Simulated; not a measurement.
# Ba2Ti2O6, r2SCAN +U: a self-consistent calculation at fixed positions

Program: an electronic-structure code (development build), plane waves with its own PAW datasets. The cell matches entry 9014627 of the Crystallography Open Database, at 0.988 times its volume per atom.

## Input

Lengths are in Å, energies in eV and positions fractional. Keys for the starting density, mixing and convergence are left out.

```yaml
crystal:
  lattice:
    - [-3.96424363, -2.82384887, 2.83350901]
    - [0.0, 0.0, 5.66701802]
    - [-3.96424363, 2.82384887, 2.83350901]
  atoms:
    - { symbol: Ba, position: [0.0, 0.0, 0.0] }
    - { symbol: Ba, position: [0.5, 0.5, 0.5] }
    - { symbol: Ti, position: [0.25, 0.2643, 0.25] }
    - { symbol: Ti, position: [0.75, 0.7643, 0.75] }
    - { symbol: O, position: [0.0, 0.489, 0.0] }
    - { symbol: O, position: [0.5, 0.989, 0.5] }
    - { symbol: O, position: [0.4939, 0.49833, 0.0061] }
    - { symbol: O, position: [0.9939, 0.99833, 0.5061] }
    - { symbol: O, position: [0.0061, 0.49833, 0.4939] }
    - { symbol: O, position: [0.5061, 0.99833, 0.9939] }
kpoints:
  mp_grid: { grid: [4, 4, 4], shift: [0.0, 0.0, 0.0] }
magnetization:
  spin_polarized: true
scf:
  occupations: { method: fermi_dirac }
hamiltonian:
  pseudopotentials: { kind: paw }
  xc: r2scan
  hubbard: { projectors: atomic, sites: [{ species: Ti, l: d, u_eff: 3.7 }] }
basis:
  ecutwfc: 500
```

## Result

- Free energy: -20359.2820 eV per cell, -2035.9282 eV per atom (its zero depends on the PAW datasets)
- Energy extrapolated to zero smearing: -20359.2820 eV per cell
- Valence electrons: 80
- k-points at the start of the run: 18
- Spin: collinear, with every site's spin moment under 0.01 μB

Electrons near each atom are the smooth valence density's integral over a sphere (radii in Å: Ba 1.40, Ti 1.40, O 0.95). The spheres may overlap, only waves up to 11 Å⁻¹ are summed, and the values aren't ionic charges.

| Atom | Electrons |
|---|---|
| Ba 1 | 7.45 |
| Ba 2 | 7.45 |
| Ti 3 | 11.71 |
| Ti 4 | 11.71 |
| O 5 | 5.77 |
| O 6 | 5.77 |
| O 7 | 5.77 |
| O 8 | 5.77 |
| O 9 | 5.77 |
| O 10 | 5.77 |

Long-wave Fourier components of the smooth valence density, as its integral over the cell times exp(-iG·r), in electrons:

| h k l | d, Å | Re | Im |
|---|---|---|---|
| 0 1 1 | 4.000 | -16.9 | 1.64 |
| 1 1 0 | 4.000 | -16.9 | 1.64 |
| 1 0 1 | 3.964 | -17.0 | 0.00 |
| 1 2 1 | 2.833 | 10.6 | -1.65 |
| 1 0 -1 | 2.824 | 10.9 | 0.00 |
| 0 1 -1 | 2.816 | 10.7 | -2.52 |
| 1 1 2 | 2.816 | 10.7 | -2.52 |
| 1 -1 0 | 2.816 | 10.7 | 2.52 |
| 2 1 1 | 2.816 | 10.7 | -2.52 |
| 0 2 0 | 2.305 | 14.4 | 3.38 |
| 2 2 2 | 2.305 | 14.4 | 3.38 |
| 0 0 2 | 2.300 | 14.2 | 0.00 |
| 2 0 0 | 2.300 | 14.2 | 0.00 |
| 0 2 2 | 2.000 | 29.5 | -0.56 |

This state isn't known to be the ground state.
